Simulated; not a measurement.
# CsSr3Zn4, a composed functional: a self-consistent calculation at fixed positions

Program: an electronic-structure code (development build), plane waves with its own PAW datasets. The cell is a known structure type with other elements put in, at an estimated volume. It was generated, and needn't be a real material.

## Input

Lengths are in Å, energies in eV and positions fractional. Keys for the starting density, mixing and convergence are left out.

```yaml
crystal:
  lattice:
    - [4.388108, 0.0, 0.0]
    - [0.0, 4.388108, 0.0]
    - [0.0, 0.0, 11.098467]
  atoms:
    - { symbol: Cs, position: [0.0, 0.0, 0.5] }
    - { symbol: Sr, position: [0.5, 0.5, 0.27771] }
    - { symbol: Sr, position: [0.5, 0.5, 0.72229] }
    - { symbol: Sr, position: [0.0, 0.0, 0.0] }
    - { symbol: Zn, position: [0.0, 0.5, 0.15339] }
    - { symbol: Zn, position: [0.5, 0.0, 0.15339] }
    - { symbol: Zn, position: [0.0, 0.5, 0.84661] }
    - { symbol: Zn, position: [0.5, 0.0, 0.84661] }
kpoints:
  mp_grid: { grid: [4, 4, 2], shift: [0.5, 0.5, 0.0] }
magnetization:
  spin_polarized: false
scf:
  occupations: { method: fermi_dirac }
  lower_state_search: "off"
hamiltonian:
  pseudopotentials: { kind: paw }
  xc: { exchange: r2scan, correlation: pbe }
basis:
  ecutwfc: 500
```

## Result

- Free energy: -29641.9001 eV per cell, -3705.2375 eV per atom (its zero depends on the PAW datasets)
- Energy extrapolated to zero smearing: -29641.7503 eV per cell
- Valence electrons: 87
- k-points at the start of the run: 6
- Spin: not polarised

Electrons near each atom are the smooth valence density's integral over a sphere (radii in Å: Cs 1.40, Sr 1.40, Zn 1.40). The spheres may overlap, only waves up to 11 Å⁻¹ are summed, and the values aren't ionic charges.

| Atom | Electrons |
|---|---|
| Cs 1 | 6.73 |
| Sr 2 | 8.31 |
| Sr 3 | 8.31 |
| Sr 4 | 8.31 |
| Zn 5 | 11.39 |
| Zn 6 | 11.39 |
| Zn 7 | 11.39 |
| Zn 8 | 11.39 |

Long-wave Fourier components of the smooth valence density, as its integral over the cell times exp(-iG·r), in electrons:

| h k l | d, Å | Re | Im |
|---|---|---|---|
| 0 0 1 | 11.098 | 24.6 | 0.00 |
| 0 0 2 | 5.549 | -15.5 | 0.00 |
| 0 1 0 | 4.388 | -1.39 | 0.00 |
| 1 0 0 | 4.388 | -1.39 | 0.00 |
| 0 1 1 | 4.081 | 3.70 | 0.00 |
| 0 1 -1 | 4.081 | 3.70 | 0.00 |
| 1 0 1 | 4.081 | 3.70 | 0.00 |
| 1 0 -1 | 4.081 | 3.70 | 0.00 |
| 0 0 3 | 3.700 | -29.2 | 0.00 |
| 0 1 2 | 3.442 | 19.0 | 0.00 |
| 0 1 -2 | 3.442 | 19.0 | 0.00 |
| 1 0 2 | 3.442 | 19.0 | 0.00 |
| 1 0 -2 | 3.442 | 19.0 | 0.00 |
| 1 1 0 | 3.103 | -16.6 | 0.00 |

This state isn't known to be the ground state.
